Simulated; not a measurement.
# BaB2O5Cu, a composed functional: a self-consistent calculation at fixed positions

Program: an electronic-structure code (development build), plane waves with its own PAW datasets. The cell matches entry 1510883 of the Crystallography Open Database, at 1.046 times its volume per atom.

## Input

Lengths are in Å, energies in eV and positions fractional. Keys for the starting density, mixing and convergence are left out.

```yaml
crystal:
  lattice:
    - [3.291813, 4.652192, 0.0]
    - [3.291813, -4.652192, 0.0]
    - [0.431189, 0.0, -4.008266]
  atoms:
    - { symbol: Ba, position: [0.0, 0.0, 0.0] }
    - { symbol: B, position: [0.4879, 0.8705, 0.6] }
    - { symbol: B, position: [0.1295, 0.5121, 0.4] }
    - { symbol: O, position: [0.238, 0.762, 0.5] }
    - { symbol: O, position: [0.5411, 0.0853, 0.757] }
    - { symbol: O, position: [0.9147, 0.4589, 0.243] }
    - { symbol: O, position: [0.6666, 0.7608, 0.535] }
    - { symbol: O, position: [0.2392, 0.3334, 0.465] }
    - { symbol: Cu, position: [0.5898, 0.4102, 0.5] }
kpoints:
  mp_grid: { grid: [4, 4, 5], shift: [0.0, 0.0, 0.5] }
magnetization:
  spin_polarized: false
scf:
  occupations: { method: fermi_dirac, width: 0.0276 }
  lower_state_search: "off"
hamiltonian:
  pseudopotentials: { kind: paw }
  xc: { exchange: { rpw86: 0.84, rpbe: 0.16 }, correlation: pbe }
basis:
  ecutwfc: 420
```

## Result

- Free energy: -15834.7626 eV per cell, -1759.4181 eV per atom (its zero depends on the PAW datasets)
- Energy extrapolated to zero smearing: -15834.7515 eV per cell
- Valence electrons: 65
- k-points at the start of the run: 27
- Spin: not polarised

Electrons near each atom are the smooth valence density's integral over a sphere (radii in Å: Ba 1.40, B 1.15, O 0.95, Cu 1.40). The spheres may overlap, only waves up to 11 Å⁻¹ are summed, and the values aren't ionic charges.

| Atom | Electrons |
|---|---|
| Ba 1 | 7.33 |
| B 2 | 5.10 |
| B 3 | 5.10 |
| O 4 | 5.95 |
| O 5 | 5.84 |
| O 6 | 5.84 |
| O 7 | 5.86 |
| O 8 | 5.86 |
| Cu 9 | 18.94 |

Long-wave Fourier components of the smooth valence density, as its integral over the cell times exp(-iG·r), in electrons:

| h k l | d, Å | Re | Im |
|---|---|---|---|
| 0 1 0 | 5.354 | -11.0 | -5.52 |
| 1 0 0 | 5.354 | -11.0 | 5.52 |
| 1 -1 0 | 4.652 | 3.55 | -10.3 |
| 0 0 1 | 4.008 | -28.4 | 0.00 |
| 0 1 1 | 3.352 | 17.6 | 12.4 |
| 1 0 1 | 3.352 | 17.6 | -12.4 |
| 1 1 0 | 3.273 | 6.78 | 0.00 |
| 0 1 -1 | 3.082 | 19.0 | -8.58 |
| 1 0 -1 | 3.082 | 19.0 | 8.58 |
| 1 -1 1 | 3.037 | -4.64 | 7.38 |
| 1 -1 -1 | 3.037 | -4.64 | 7.38 |
| 1 -2 0 | 2.803 | 4.58 | 13.9 |
| 2 -1 0 | 2.803 | 4.58 | 13.9 |
| 1 1 1 | 2.679 | -11.5 | 0.00 |

This state isn't known to be the ground state.
